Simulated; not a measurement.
# F4V2, PBE +U: a self-consistent calculation at fixed positions

Program: an electronic-structure code (development build), plane waves with its own PAW datasets. The cell matches entry 1536149 of the Crystallography Open Database, at 0.970 times its volume per atom.

## Input

Lengths are in Å, energies in eV and positions fractional. Keys for the starting density, mixing and convergence are left out.

```yaml
crystal:
  lattice:
    - [4.75482627, 0.0, 0.0]
    - [0.0, 4.75482627, 0.0]
    - [0.0, 0.0, 3.20255319]
  atoms:
    - { symbol: F, position: [0.305, 0.305, 0.0] }
    - { symbol: F, position: [0.195, 0.805, 0.5] }
    - { symbol: F, position: [0.695, 0.695, 0.0] }
    - { symbol: F, position: [0.805, 0.195, 0.5] }
    - { symbol: V, position: [0.0, 0.0, 0.0] }
    - { symbol: V, position: [0.5, 0.5, 0.5] }
kpoints:
  mp_grid: { grid: [4, 4, 6], shift: [0.0, 0.0, 0.0] }
magnetization:
  spin_polarized: true
scf:
  occupations: { method: tetrahedron }
hamiltonian:
  pseudopotentials: { kind: paw }
  xc: pbe
  hubbard:
    projectors: all-electron-ortho-atomic
    sites: [{ species: V, l: d, u_eff: 1.51 }]
basis:
  ecutwfc: 420
```

## Result

- Free energy: -9060.9703 eV per cell, -1510.1617 eV per atom (its zero depends on the PAW datasets)
- Valence electrons: 54
- k-points at the start of the run: 52 (the crystal's symmetry wasn't imposed)
- Spin: collinear
- Total spin moment of the cell: about 0.0 μB

Electrons near each atom are the smooth valence density's integral over a sphere (radii in Å: F 0.96, V 1.40). The spheres may overlap, only waves up to 11 Å⁻¹ are summed, and the values aren't ionic charges. The spin moments are the program's own, from other spheres that don't overlap.

| Atom | Electrons | Spin moment, μB |
|---|---|---|
| F 1 | 6.77 | 0.01 |
| F 2 | 6.77 | -0.01 |
| F 3 | 6.77 | 0.01 |
| F 4 | 6.77 | -0.01 |
| V 5 | 12.35 | -2.21 |
| V 6 | 12.35 | 2.21 |

Long-wave Fourier components of the smooth valence density, as its integral over the cell times exp(-iG·r), in electrons:

| h k l | d, Å | Re | Im |
|---|---|---|---|
| 1 1 0 | 3.362 | 20.6 | 0.00 |
| 1 -1 0 | 3.362 | 20.6 | 0.00 |
| 0 1 1 | 2.656 | 8.48 | 0.00 |
| 0 1 -1 | 2.656 | 8.48 | 0.00 |
| 1 0 1 | 2.656 | 8.48 | 0.00 |
| 1 0 -1 | 2.656 | 8.48 | 0.00 |
| 0 2 0 | 2.377 | -0.43 | 0.00 |
| 2 0 0 | 2.377 | -0.43 | 0.00 |
| 1 1 1 | 2.319 | -16.3 | 0.00 |
| 1 1 -1 | 2.319 | -16.3 | 0.00 |
| 1 -1 1 | 2.319 | 16.3 | 0.00 |
| 1 -1 -1 | 2.319 | 16.3 | 0.00 |
| 1 2 0 | 2.126 | 10.2 | 0.00 |
| 1 -2 0 | 2.126 | -10.2 | 0.00 |

This state isn't known to be the ground state.
